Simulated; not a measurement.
# Se2NaCr, a composed functional: a self-consistent calculation at fixed positions

Program: an electronic-structure code (development build), plane waves with its own PAW datasets. The cell is a known structure type with other elements put in, then strained and with its atoms displaced. It was generated, and needn't be a real material.

## Input

Lengths are in Å, energies in eV and positions fractional. Keys for the starting density, mixing and convergence are left out.

```yaml
crystal:
  lattice:
    - [3.692324, -0.07489, -0.044412]
    - [-1.911019, 3.190629, 0.05618]
    - [-1.95032, 1.161415, 6.937152]
  atoms:
    - { symbol: Se, position: [0.332878, 0.753026, 0.784062] }
    - { symbol: Se, position: [0.907667, 0.337996, 0.212597] }
    - { symbol: Na, position: [0.474503, 0.450245, 0.466552] }
    - { symbol: Cr, position: [0.029211, 0.002914, 0.03518], spin: 3.0 }
kpoints:
  mp_grid: { grid: [6, 6, 3], shift: [0, 0, 0] }
magnetization:
  spin_polarized: true
scf:
  occupations: { method: fermi_dirac }
hamiltonian:
  pseudopotentials: { kind: paw }
  xc: { exchange: pbe, correlation: pbe, exx: { coeff: 0.275 } }
basis:
  ecutwfc: 420
```

## Result

- Free energy: -15807.3805 eV per cell, -3951.8451 eV per atom (its zero depends on the PAW datasets)
- Energy extrapolated to zero smearing: -15807.3804 eV per cell
- Valence electrons: 55
- k-points at the start of the run: 56
- Spin: collinear
- Total spin moment of the cell: about 3.0 μB

Electrons near each atom are the smooth valence density's integral over a sphere (radii in Å: Se 1.40, Na 1.40, Cr 1.40). The spheres may overlap, only waves up to 11 Å⁻¹ are summed, and the values aren't ionic charges. The spin moments are the program's own, from other spheres that don't overlap.

| Atom | Electrons | Spin moment, μB |
|---|---|---|
| Se 1 | 15.04 | -0.18 |
| Se 2 | 15.44 | -0.06 |
| Na 3 | 8.50 | 0.00 |
| Cr 4 | 13.24 | 2.89 |

Long-wave Fourier components of the smooth valence density, as the integral over the cell of the density times exp(-iG·r), in electrons:

| h k l | d, Å | Re | Im |
|---|---|---|---|
| 0 0 1 | 6.901 | 10.9 | -4.39 |
| 0 0 2 | 3.450 | -5.96 | -1.89 |
| 1 -1 -1 | 3.218 | -0.61 | 4.92 |
| 0 1 0 | 3.105 | -2.58 | -0.67 |
| 1 0 0 | 3.090 | 6.47 | -6.35 |
| 1 -1 0 | 3.066 | -3.81 | 7.52 |
| 0 1 1 | 3.032 | -6.29 | 7.15 |
| 1 0 -1 | 3.003 | 1.84 | 13.7 |
| 1 -1 -2 | 2.786 | 30.7 | -9.98 |
| 0 1 -1 | 2.667 | 31.6 | -2.80 |
| 1 0 1 | 2.667 | 28.5 | -14.7 |
| 0 1 2 | 2.533 | -0.51 | -6.85 |
| 1 -1 1 | 2.515 | -2.83 | -1.22 |
| 1 0 -2 | 2.508 | -6.68 | 12.2 |

This state isn't known to be the ground state.
